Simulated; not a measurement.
# Ba3O6Zn3, a composed functional: a self-consistent calculation at fixed positions

Program: an electronic-structure code (development build), plane waves with its own PAW datasets. The cell matches entry 1540010 of the Crystallography Open Database, at 1.035 times its volume per atom.

## Input

Lengths are in Å, energies in eV and positions fractional. Keys for the starting density, mixing and convergence are left out.

```yaml
crystal:
  lattice:
    - [5.95424284, 0.0, 0.0]
    - [-2.97712142, 5.15653009, 0.0]
    - [0.0, 0.0, 6.81207464]
  atoms:
    - { symbol: Ba, position: [0.347, 0.0, 0.3333] }
    - { symbol: Ba, position: [0.0, 0.347, 0.66663] }
    - { symbol: Ba, position: [0.653, 0.653, 0.99997] }
    - { symbol: O, position: [0.698, 0.118, 0.04] }
    - { symbol: O, position: [0.882, 0.58, 0.37333] }
    - { symbol: O, position: [0.42, 0.302, 0.70667] }
    - { symbol: O, position: [0.118, 0.698, 0.96] }
    - { symbol: O, position: [0.58, 0.882, 0.62667] }
    - { symbol: O, position: [0.302, 0.42, 0.29333] }
    - { symbol: Zn, position: [0.418, 0.0, 0.8333] }
    - { symbol: Zn, position: [0.0, 0.418, 0.16663] }
    - { symbol: Zn, position: [0.582, 0.582, 0.49997] }
kpoints:
  mp_grid: { grid: [4, 4, 3], shift: [0.0, 0.0, 0.5] }
magnetization:
  spin_polarized: false
scf:
  occupations: { method: fermi_dirac }
  lower_state_search: "off"
hamiltonian:
  pseudopotentials: { kind: paw }
  xc: { exchange: { rpw86: 0.11, slater: 0.89 }, correlation: pbe }
basis:
  ecutwfc: 420
```

## Result

- Free energy: -30236.7091 eV per cell, -2519.7258 eV per atom (its zero depends on the PAW datasets)
- Energy extrapolated to zero smearing: -30236.7091 eV per cell
- Valence electrons: 102
- k-points at the start of the run: 10
- Spin: not polarised

Electrons near each atom are the smooth valence density's integral over a sphere (radii in Å: Ba 1.40, O 0.95, Zn 1.40). The spheres may overlap, only waves up to 11 Å⁻¹ are summed, and the values aren't ionic charges.

| Atom | Electrons |
|---|---|
| Ba 1 | 7.38 |
| Ba 2 | 7.38 |
| Ba 3 | 7.38 |
| O 4 | 5.57 |
| O 5 | 5.57 |
| O 6 | 5.57 |
| O 7 | 5.57 |
| O 8 | 5.57 |
| O 9 | 5.57 |
| Zn 10 | 11.78 |
| Zn 11 | 11.78 |
| Zn 12 | 11.78 |

Long-wave Fourier components of the smooth valence density, as its integral over the cell times exp(-iG·r), in electrons:

| h k l | d, Å | Re | Im |
|---|---|---|---|
| 1 0 0 | 5.157 | -13.8 | 0.00 |
| 1 -1 0 | 5.157 | -13.8 | 0.00 |
| 0 1 0 | 5.157 | -13.8 | 0.00 |
| 1 0 1 | 4.111 | 9.84 | -17.0 |
| 1 0 -1 | 4.111 | 8.36 | 14.5 |
| 1 -1 1 | 4.111 | -16.7 | 0.00 |
| 1 -1 -1 | 4.111 | -19.7 | 0.00 |
| 0 1 1 | 4.111 | 8.35 | 14.5 |
| 0 1 -1 | 4.111 | 9.84 | -17.0 |
| 1 1 0 | 2.977 | -22.0 | -9.15 |
| 1 -2 0 | 2.977 | -22.0 | -9.15 |
| 2 -1 0 | 2.977 | -22.0 | 9.15 |
| 0 1 2 | 2.842 | -13.3 | 23.0 |
| 0 1 -2 | 2.842 | 5.28 | 9.16 |

This state isn't known to be the ground state.
